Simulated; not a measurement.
# AlS8Mo4, revPBE: a self-consistent calculation at fixed positions

Program: an electronic-structure code (development build), plane waves with its own PAW datasets. The cell is a slab in vacuum. It was generated, and needn't be a real material.

## Input

Lengths are in Å, energies in eV and positions fractional. Keys for the starting density, mixing and convergence are left out.

```yaml
crystal:
  lattice:
    - [6.906823, 0.0, 0.0]
    - [-3.471253, 6.007824, 0.0]
    - [0.0, 0.0, 21.37067203]
  atoms:
    - { symbol: Al, position: [0.218512, 0.75574, 0.55166302] }
    - { symbol: S, position: [0.73536, 0.762407, 0.46889754] }
    - { symbol: S, position: [0.769518, 0.241667, 0.46211002] }
    - { symbol: S, position: [0.238035, 0.240793, 0.45829368] }
    - { symbol: S, position: [0.958443, 0.123982, 0.58550298] }
    - { symbol: S, position: [0.385694, 0.093547, 0.60225865] }
    - { symbol: S, position: [0.396015, 0.589451, 0.59302993] }
    - { symbol: S, position: [0.869492, 0.577107, 0.59460509] }
    - { symbol: S, position: [0.243381, 0.759784, 0.45673131] }
    - { symbol: Mo, position: [0.469137, 0.170806, 0.40300692] }
    - { symbol: Mo, position: [0.44955, 0.539372, 0.40450329] }
    - { symbol: Mo, position: [0.850543, 0.534311, 0.39774135] }
    - { symbol: Mo, position: [0.569795, 0.426485, 0.51496568] }
kpoints:
  mp_grid: { grid: [3, 3, 1], shift: [0.5, 0.5, 0.0] }
magnetization:
  spin_polarized: false
scf:
  occupations: { method: fermi_dirac }
  lower_state_search: "off"
hamiltonian:
  pseudopotentials: { kind: paw }
  xc: revpbe
efield:
  axis: 3
  dipole_correction: true
basis:
  ecutwfc: 420
```

## Result

- Free energy: -27616.3188 eV per cell, -2124.3322 eV per atom (its zero depends on the PAW datasets)
- Energy extrapolated to zero smearing: -27616.1106 eV per cell
- Valence electrons: 107
- k-points at the start of the run: 5
- Spin: not polarised

Electrons near each atom are the smooth valence density's integral over a sphere (radii in Å: Al 1.40, S 1.32, Mo 1.40). The spheres may overlap, only waves up to 11 Å⁻¹ are summed, and the values aren't ionic charges.

| Atom | Electrons |
|---|---|
| Al 1 | 2.77 |
| S 2 | 5.56 |
| S 3 | 5.54 |
| S 4 | 5.81 |
| S 5 | 4.77 |
| S 6 | 5.10 |
| S 7 | 5.18 |
| S 8 | 5.23 |
| S 9 | 5.50 |
| Mo 10 | 12.93 |
| Mo 11 | 12.94 |
| Mo 12 | 12.64 |
| Mo 13 | 12.81 |

Long-wave Fourier components of the smooth valence density, as its integral over the cell times exp(-iG·r), in electrons:

| h k l | d, Å | Re | Im |
|---|---|---|---|
| 0 0 1 | 21.371 | -92.7 | -14.1 |
| 0 0 2 | 10.685 | 56.6 | 23.0 |
| 0 0 3 | 7.124 | -14.3 | -24.0 |
| 0 1 0 | 6.008 | -27.7 | -9.76 |
| 1 -1 0 | 5.996 | 8.89 | -24.9 |
| 1 0 0 | 5.980 | -25.0 | 5.47 |
| 0 1 1 | 5.784 | 21.4 | 17.0 |
| 0 1 -1 | 5.784 | 26.5 | 0.14 |
| 1 -1 1 | 5.773 | -15.9 | 21.3 |
| 1 -1 -1 | 5.773 | -1.23 | 20.9 |
| 1 0 1 | 5.759 | 24.9 | 2.61 |
| 1 0 -1 | 5.759 | 19.0 | -12.7 |
| 0 0 4 | 5.343 | -17.8 | 17.9 |
| 0 1 2 | 5.237 | -10.5 | -18.2 |

This state isn't known to be the ground state.
